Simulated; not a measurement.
# FeCo, PBE: a self-consistent calculation at fixed positions

Program: an electronic-structure code (development build), plane waves with its own PAW datasets. The cell is a known structure type with other elements put in, at an estimated volume. It was generated, and needn't be a real material.

## Input

Lengths are in Å, energies in eV and positions fractional. Keys for the starting density, mixing and convergence are left out.

```yaml
crystal:
  lattice:
    - [2.9053101, 0.0, 0.0]
    - [0.0, 2.9053101, 0.0]
    - [0.0, 0.0, 2.9053101]
  atoms:
    - { symbol: Fe, position: [0.0, 0.0, 0.0], spin: 2.42, spin_axis: [0.0, 0.0, 1.0] }
    - { symbol: Co, position: [0.5, 0.5, 0.5], spin: 1.81, spin_axis: [1.0, 0.0, 0.0] }
kpoints:
  mp_grid: { grid: [6, 6, 6], shift: [0.0, 0.0, 0.0] }
magnetization:
  noncollinear: true
  spin_orbit: false
scf:
  occupations: { method: fermi_dirac, width: 0.1038 }
hamiltonian:
  pseudopotentials: { kind: paw }
  xc: pbe
basis:
  ecutwfc: 420
```

## Result

The moments were held by a constraint that the input above leaves out: spin_locking {"lock_directions": true}.

- Free energy: -9606.1205 eV per cell, -4803.0603 eV per atom (its zero depends on the PAW datasets)
- Energy extrapolated to zero smearing: -9606.0528 eV per cell
- Valence electrons: 33
- k-points at the start of the run: 20
- Spin: spinor wavefunctions
- Total spin moment of the cell: about (1.3, 0.0, 2.7) μB

Electrons near each atom are the smooth valence density's integral over a sphere (radii in Å: Fe 1.40, Co 1.39). The spheres may overlap, only waves up to 11 Å⁻¹ are summed, and the values aren't ionic charges. The spin moments are the program's own, under a smooth weight round each atom that overlaps its neighbours', so an atom can show some of a neighbour's spin and they needn't add up to the total.

| Atom | Electrons | Spin moment (x, y, z), μB |
|---|---|---|
| Fe 1 | 15.62 | 0.00, 0.00, 2.62 |
| Co 2 | 16.66 | 1.34, 0.00, 0.05 |

Long-wave Fourier components of the smooth valence density, as its integral over the cell times exp(-iG·r), in electrons:

| h k l | d, Å | Re | Im |
|---|---|---|---|
| 0 0 1 | 2.905 | -1.19 | 0.00 |
| 0 1 0 | 2.905 | -1.19 | 0.00 |
| 1 0 0 | 2.905 | -1.19 | 0.00 |
| 0 1 1 | 2.054 | 18.3 | 0.00 |
| 0 1 -1 | 2.054 | 18.3 | 0.00 |
| 1 0 1 | 2.054 | 18.3 | 0.00 |
| 1 0 -1 | 2.054 | 18.3 | 0.00 |
| 1 1 0 | 2.054 | 18.3 | 0.00 |
| 1 -1 0 | 2.054 | 18.3 | 0.00 |
| 1 1 1 | 1.677 | -1.15 | 0.00 |
| 1 1 -1 | 1.677 | -1.15 | 0.00 |
| 1 -1 1 | 1.677 | -1.15 | 0.00 |
| 1 -1 -1 | 1.677 | -1.15 | 0.00 |
| 0 0 2 | 1.453 | 12.4 | 0.00 |
